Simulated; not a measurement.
# Mn2Ir2, a composed functional: a self-consistent calculation at fixed positions

Program: an electronic-structure code (development build), plane waves with its own PAW datasets. The cell is strained, with displaced atoms. It was generated, and needn't be a real material.

## Input

Lengths are in Å, energies in eV and positions fractional. Keys for the starting density, mixing and convergence are left out.

```yaml
crystal:
  lattice:
    - [3.963219, 0.000943, 0.00236]
    - [0.000943, 3.954819, -0.006824]
    - [0.00223, -0.006448, 3.724492]
  atoms:
    - { symbol: Mn, position: [0.025963, 0.527331, 0.566175] }
    - { symbol: Mn, position: [0.52988, 0.976879, 0.46257] }
    - { symbol: Ir, position: [0.959073, 0.020061, 0.086922] }
    - { symbol: Ir, position: [0.512002, 0.517031, 0.008359] }
kpoints:
  mp_grid: { grid: [5, 5, 5], shift: [0.0, 0.0, 0.5] }
magnetization:
  spin_polarized: false
scf:
  occupations: { method: cold, width: 0.2139 }
  lower_state_search: "off"
hamiltonian:
  pseudopotentials: { kind: paw }
  xc:
    exchange: { pbe: { weight: 1.0, kappa: 1.145, mu: 0.2224 } }
    correlation: lyp
basis:
  ecutwfc: 420
```

## Result

- Free energy: -31673.1693 eV per cell, -7918.2923 eV per atom (its zero depends on the PAW datasets)
- Energy extrapolated to zero smearing: -31673.1645 eV per cell
- Valence electrons: 64
- k-points at the start of the run: 63
- Spin: not polarised

Electrons near each atom are the smooth valence density's integral over a sphere (radii in Å: Mn 1.40, Ir 1.40). The spheres may overlap, only waves up to 11 Å⁻¹ are summed, and the values aren't ionic charges.

| Atom | Electrons |
|---|---|
| Mn 1 | 14.62 |
| Mn 2 | 14.95 |
| Ir 3 | 16.11 |
| Ir 4 | 16.02 |

Long-wave Fourier components of the smooth valence density, as its integral over the cell times exp(-iG·r), in electrons:

| h k l | d, Å | Re | Im |
|---|---|---|---|
| 1 0 0 | 3.963 | -0.32 | 4.36 |
| 0 1 0 | 3.955 | 0.00 | 3.58 |
| 0 0 1 | 3.724 | -0.09 | -4.80 |
| 1 1 0 | 2.800 | -1.08 | 3.25 |
| 1 -1 0 | 2.799 | -1.54 | 6.97 |
| 0 1 -1 | 2.716 | -1.03 | 7.40 |
| 1 0 1 | 2.716 | 1.26 | 4.42 |
| 1 0 -1 | 2.712 | -3.29 | 0.18 |
| 0 1 1 | 2.707 | -2.78 | -13.2 |
| 1 -1 1 | 2.241 | 29.5 | -5.36 |
| 1 1 -1 | 2.240 | 28.4 | 1.80 |
| 1 1 1 | 2.236 | 27.1 | -8.41 |
| 1 -1 -1 | 2.234 | 25.4 | 4.97 |
| 2 0 0 | 1.982 | 24.2 | -3.17 |

This state isn't known to be the ground state.
